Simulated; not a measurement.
# Sn, a composed functional: a self-consistent calculation at fixed positions

Program: an electronic-structure code (development build), plane waves with its own PAW datasets. The system is an isolated atom, molecule or cluster in a periodic box.

## Input

Lengths are in Å, energies in eV and positions fractional. Keys for the starting density, mixing and convergence are left out.

```yaml
crystal:
  lattice:
    - [9.997955, 0.0, 0.0]
    - [0.0, 11.203066, 0.0]
    - [0.0, 0.0, 9.255275]
  atoms:
    - { symbol: Sn, position: [0.65248, 0.235647, 0.95125] }
kpoints:
  mp_grid: { grid: [1, 1, 1], shift: [0.0, 0.0, 0.0] }
magnetization:
  spin_polarized: false
scf:
  occupations: { method: fermi_dirac }
  lower_state_search: "off"
hamiltonian:
  pseudopotentials: { kind: paw }
  xc: { exchange: pbe, correlation: lyp }
basis:
  ecutwfc: 420
```

## Result

- Free energy: -6017.7117 eV per cell, -6017.7117 eV per atom (its zero depends on the PAW datasets)
- Energy extrapolated to zero smearing: -6017.5208 eV per cell
- Valence electrons: 14
- k-points at the start of the run: 1
- Spin: not polarised

Electrons near each atom are the smooth valence density's integral over a sphere (radii in Å: Sn 1.40). The spheres may overlap, only waves up to 11 Å⁻¹ are summed, and the values aren't ionic charges.

| Atom | Electrons |
|---|---|
| Sn 1 | 11.95 |

Long-wave Fourier components of the smooth valence density, as its integral over the cell times exp(-iG·r), in electrons:

| h k l | d, Å | Re | Im |
|---|---|---|---|
| 0 1 0 | 11.203 | 1.20 | -13.2 |
| 1 0 0 | 9.998 | -7.53 | 10.7 |
| 0 0 1 | 9.255 | 12.4 | 3.91 |
| 1 1 0 | 7.459 | 9.51 | 8.06 |
| 1 -1 0 | 7.459 | -10.8 | -6.22 |
| 0 1 1 | 7.135 | 4.77 | -11.4 |
| 0 1 -1 | 7.135 | -2.65 | -12.1 |
| 1 0 1 | 6.792 | -9.70 | 7.41 |
| 1 0 -1 | 6.792 | -3.68 | 11.6 |
| 1 1 1 | 5.808 | 6.21 | 9.88 |
| 1 1 -1 | 5.808 | 10.8 | 4.51 |
| 1 -1 1 | 5.808 | -7.88 | -8.60 |
| 1 -1 -1 | 5.808 | -11.4 | -2.50 |
| 0 2 0 | 5.601 | -11.3 | -2.07 |

This state isn't known to be the ground state.
